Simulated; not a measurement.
# Ag4Yb4, LDA +U: a self-consistent calculation at fixed positions

Program: an electronic-structure code (development build), plane waves with its own PAW datasets. The cell is a crystal's, with a point defect. It was generated, and needn't be a real material.

## Input

Lengths are in Å, energies in eV and positions fractional. Keys for the starting density, mixing and convergence are left out.

```yaml
crystal:
  lattice:
    - [3.625641, 3.443052, -3.691769]
    - [-3.610459, 3.462207, 3.726105]
    - [3.45848, 0.024759, 3.549367]
  atoms:
    - { symbol: Ag, position: [0.99305, 0.996772, 0.001489] }
    - { symbol: Yb, position: [0.493396, 0.488473, 0.006961] }
    - { symbol: Ag, position: [0.74984, 0.250782, 0.499424] }
    - { symbol: Ag, position: [0.249786, 0.755404, 0.497459] }
    - { symbol: Yb, position: [0.253016, 0.257009, 0.486342] }
    - { symbol: Ag, position: [0.75125, 0.747601, 0.491904] }
    - { symbol: Yb, position: [0.501791, 0.010045, 0.004978] }
    - { symbol: Yb, position: [0.000966, 0.496684, 0.989093] }
kpoints:
  mp_grid: { grid: [3, 3, 4], shift: [0.5, 0.0, 0.0] }
magnetization:
  spin_polarized: true
  magnetic_field: 60.81
scf:
  occupations: { method: fermi_dirac }
hamiltonian:
  pseudopotentials: { kind: paw }
  xc: lda
  hubbard:
    projectors: all-electron-ortho-atomic
    sites: [{ species: Yb, l: f, u_eff: 4.78 }]
basis:
  ecutwfc: 420
```

## Result

- Free energy: -84074.3361 eV per cell, -10509.2920 eV per atom (its zero depends on the PAW datasets)
- Energy extrapolated to zero smearing: -84074.2630 eV per cell
- Valence electrons: 172
- k-points at the start of the run: 19
- Spin: collinear, with every site's spin moment under 0.01 μB

Electrons near each atom are the smooth valence density's integral over a sphere (radii in Å: Ag 1.40, Yb 1.40). The spheres may overlap, only waves up to 11 Å⁻¹ are summed, and the values aren't ionic charges.

| Atom | Electrons |
|---|---|
| Ag 1 | 18.09 |
| Yb 2 | 22.32 |
| Ag 3 | 18.11 |
| Ag 4 | 18.09 |
| Yb 5 | 22.23 |
| Ag 6 | 18.01 |
| Yb 7 | 22.23 |
| Yb 8 | 22.23 |

Long-wave Fourier components of the smooth valence density, as its integral over the cell times exp(-iG·r), in electrons:

| h k l | d, Å | Re | Im |
|---|---|---|---|
| 0 1 0 | 5.755 | -5.04 | -7.35 |
| 1 0 0 | 5.736 | -4.62 | -4.38 |
| 1 -1 0 | 5.180 | 0.04 | -1.31 |
| 0 0 1 | 4.954 | 8.46 | -3.19 |
| 0 1 1 | 3.797 | -4.03 | 0.17 |
| 1 0 -1 | 3.760 | -2.69 | 1.29 |
| 1 0 1 | 3.739 | -4.77 | 6.38 |
| 0 1 -1 | 3.714 | -2.53 | 2.36 |
| 1 -1 -1 | 3.626 | -7.75 | 3.39 |
| 1 -1 1 | 3.536 | -7.86 | -3.81 |
| 1 1 0 | 3.453 | -8.01 | 4.46 |
| 1 -2 0 | 3.093 | -6.08 | 2.92 |
| 2 -1 0 | 3.084 | -3.78 | -2.02 |
| 0 2 0 | 2.878 | 7.50 | 3.39 |

This state isn't known to be the ground state.
